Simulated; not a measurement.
# Pb4Li, r2SCAN: a self-consistent calculation at fixed positions

Program: an electronic-structure code (development build), plane waves with its own PAW datasets. The system is an isolated atom, molecule or cluster in a periodic box.

## Input

Lengths are in Å, energies in eV and positions fractional. Keys for the starting density, mixing and convergence are left out.

```yaml
crystal:
  lattice:
    - [13.493906, 0.0, 0.0]
    - [0.0, 13.615361, 0.0]
    - [0.0, 0.0, 13.962738]
  atoms:
    - { symbol: Pb, position: [0.36376405, 0.360519098, 0.45875299] }
    - { symbol: Pb, position: [0.383444879, 0.639480902, 0.47929404] }
    - { symbol: Li, position: [0.488432406, 0.491506859, 0.478817818] }
    - { symbol: Pb, position: [0.63623595, 0.495434838, 0.351549808] }
    - { symbol: Pb, position: [0.587142681, 0.472764211, 0.648450192] }
kpoints:
  mp_grid: { grid: [1, 1, 1], shift: [0.0, 0.0, 0.0] }
magnetization:
  spin_polarized: false
scf:
  occupations: { method: cold, width: 0.0264 }
  lower_state_search: "off"
hamiltonian:
  pseudopotentials: { kind: paw }
  xc: r2scan
total_charge: 1
basis:
  ecutwfc: 500
```

## Result

- Free energy: -47876.9486 eV per cell, -9575.3897 eV per atom (its zero depends on the PAW datasets)
- Energy extrapolated to zero smearing: -47876.9486 eV per cell
- Valence electrons: 58
- k-points at the start of the run: 1
- Spin: not polarised

Electrons near each atom are the smooth valence density's integral over a sphere (radii in Å: Pb 1.40, Li 1.40). The spheres may overlap, only waves up to 11 Å⁻¹ are summed, and the values aren't ionic charges.

| Atom | Electrons |
|---|---|
| Pb 1 | 11.84 |
| Pb 2 | 11.84 |
| Li 3 | 3.14 |
| Pb 4 | 11.81 |
| Pb 5 | 11.80 |

Long-wave Fourier components of the smooth valence density, as its integral over the cell times exp(-iG·r), in electrons:

| h k l | d, Å | Re | Im |
|---|---|---|---|
| 0 0 1 | 13.963 | -44.9 | -5.54 |
| 0 1 0 | 13.615 | -46.3 | -2.79 |
| 1 0 0 | 13.494 | -41.6 | -2.23 |
| 0 1 1 | 9.748 | 34.4 | 5.14 |
| 0 1 -1 | 9.748 | 34.0 | -2.29 |
| 1 0 1 | 9.703 | 31.0 | 10.1 |
| 1 0 -1 | 9.703 | 33.4 | 6.55 |
| 1 1 0 | 9.584 | 34.2 | -2.87 |
| 1 -1 0 | 9.584 | 33.1 | -5.65 |
| 1 1 1 | 7.902 | -25.8 | -1.30 |
| 1 1 -1 | 7.902 | -24.4 | -3.33 |
| 1 -1 1 | 7.902 | -24.4 | -3.87 |
| 1 -1 -1 | 7.902 | -25.1 | 0.78 |
| 0 0 2 | 6.981 | 18.0 | 9.81 |

This state isn't known to be the ground state.
